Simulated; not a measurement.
# Er3Pd3Te3, r2SCAN: a self-consistent calculation at fixed positions

Program: an electronic-structure code (development build), plane waves with its own PAW datasets. The cell is a known structure type with other elements put in, then strained and with its atoms displaced. It was generated, and needn't be a real material.

## Input

Lengths are in Å, energies in eV and positions fractional. Keys for the starting density, mixing and convergence are left out.

```yaml
crystal:
  lattice:
    - [3.967307, 6.899753, 4.9e-05]
    - [-3.886954, 6.853361, -0.119336]
    - [0.059685, -0.034431, 3.976293]
  atoms:
    - { symbol: Er, position: [0.60751, 0.398639, 0.509714] }
    - { symbol: Er, position: [0.391382, 0.994655, 0.502686] }
    - { symbol: Er, position: [0.997995, 0.586949, 0.513372] }
    - { symbol: Pd, position: [0.008781, 0.008531, 0.486947] }
    - { symbol: Pd, position: [0.32212, 0.34277, 0.971985] }
    - { symbol: Pd, position: [0.667191, 0.666258, 0.002622] }
    - { symbol: Te, position: [0.257375, 0.749871, 0.011025] }
    - { symbol: Te, position: [0.747497, 0.000917, 0.020748] }
    - { symbol: Te, position: [0.002717, 0.262194, 0.019272] }
kpoints:
  mp_grid: { grid: [3, 3, 5], shift: [0.5, 0.5, 0.0] }
magnetization:
  spin_polarized: false
scf:
  occupations: { method: fermi_dirac }
  lower_state_search: standard
hamiltonian:
  pseudopotentials: { kind: paw }
  xc: r2scan
basis:
  ecutwfc: 500
```

## Result

- Free energy: -78240.6237 eV per cell, -8693.4026 eV per atom (its zero depends on the PAW datasets)
- Energy extrapolated to zero smearing: -78240.0204 eV per cell
- Valence electrons: 168
- k-points at the start of the run: 23
- Spin: not polarised

Electrons near each atom are the smooth valence density's integral over a sphere (radii in Å: Er 1.40, Pd 1.40, Te 1.40). The spheres may overlap, only waves up to 11 Å⁻¹ are summed, and the values aren't ionic charges.

| Atom | Electrons |
|---|---|
| Er 1 | 19.91 |
| Er 2 | 19.93 |
| Er 3 | 19.93 |
| Pd 4 | 17.42 |
| Pd 5 | 17.25 |
| Pd 6 | 17.28 |
| Te 7 | 14.17 |
| Te 8 | 14.14 |
| Te 9 | 14.21 |

Long-wave Fourier components of the smooth valence density, as its integral over the cell times exp(-iG·r), in electrons:

| h k l | d, Å | Re | Im |
|---|---|---|---|
| 1 1 0 | 6.875 | 0.17 | -6.16 |
| 1 0 0 | 6.854 | 3.27 | -1.51 |
| 0 1 0 | 6.783 | -0.91 | -1.25 |
| 2 1 0 | 3.979 | 3.33 | 11.6 |
| 0 0 1 | 3.974 | -2.48 | 0.14 |
| 1 2 0 | 3.938 | 12.5 | -13.7 |
| 1 -1 0 | 3.926 | 5.91 | -10.1 |
| 0 1 -1 | 3.483 | -7.83 | 7.11 |
| 1 1 -1 | 3.467 | -4.04 | 6.83 |
| 1 0 1 | 3.465 | -3.94 | -2.64 |
| 2 2 0 | 3.438 | 15.1 | -1.57 |
| 2 0 0 | 3.427 | 10.2 | -1.68 |
| 1 1 1 | 3.415 | -9.29 | 0.64 |
| 1 0 -1 | 3.412 | -8.57 | 2.94 |

This state isn't known to be the ground state.
